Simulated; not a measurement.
# AlLi2, r2SCAN: a self-consistent calculation at fixed positions

Program: an electronic-structure code (development build), plane waves with its own PAW datasets. The cell is a crystal's, with a point defect. It was generated, and needn't be a real material.

## Input

Lengths are in Å, energies in eV and positions fractional. Keys for the starting density, mixing and convergence are left out.

```yaml
crystal:
  lattice:
    - [0.020894, 3.07633, 3.043527]
    - [3.073407, -0.006147, 3.070568]
    - [3.049644, 3.079608, 0.017616]
  atoms:
    - { symbol: Al, position: [0.020728, 0.026105, 0.984899] }
    - { symbol: Li, position: [0.506892, 0.47636, 0.496596] }
    - { symbol: Li, position: [0.249542, 0.275056, 0.259212] }
kpoints:
  mp_grid: { grid: [5, 5, 5], shift: [0.5, 0.5, 0.0] }
magnetization:
  spin_polarized: false
scf:
  occupations: { method: fermi_dirac }
  lower_state_search: "off"
hamiltonian:
  pseudopotentials: { kind: paw }
  xc: r2scan
basis:
  ecutwfc: 500
```

## Result

- Free energy: -949.6465 eV per cell, -316.5488 eV per atom (its zero depends on the PAW datasets)
- Energy extrapolated to zero smearing: -949.6270 eV per cell
- Valence electrons: 9
- k-points at the start of the run: 63
- Spin: not polarised

Electrons near each atom are the smooth valence density's integral over a sphere (radii in Å: Al 1.40, Li 1.40). The spheres may overlap, only waves up to 11 Å⁻¹ are summed, and the values aren't ionic charges.

| Atom | Electrons |
|---|---|
| Al 1 | 1.80 |
| Li 2 | 2.61 |
| Li 3 | 2.86 |

Long-wave Fourier components of the smooth valence density, as its integral over the cell times exp(-iG·r), in electrons:

| h k l | d, Å | Re | Im |
|---|---|---|---|
| 0 1 0 | 3.555 | -1.45 | -2.41 |
| 1 1 1 | 3.546 | -0.73 | 1.50 |
| 0 0 1 | 3.518 | -1.30 | -1.92 |
| 1 0 0 | 3.514 | -1.16 | -2.00 |
| 1 0 1 | 3.081 | 0.44 | 0.05 |
| 0 1 1 | 3.051 | 0.42 | 0.67 |
| 1 1 0 | 3.048 | 0.41 | 0.34 |
| 1 2 1 | 2.172 | 2.86 | -0.12 |
| 0 1 -1 | 2.170 | 3.00 | 0.05 |
| 1 -1 0 | 2.169 | 3.00 | -0.05 |
| 1 1 2 | 2.167 | 2.93 | -0.17 |
| 2 1 1 | 2.163 | 2.98 | -0.18 |
| 1 0 -1 | 2.141 | 2.99 | 0.00 |
| 1 -1 1 | 1.859 | -1.40 | -1.17 |

This state isn't known to be the ground state.
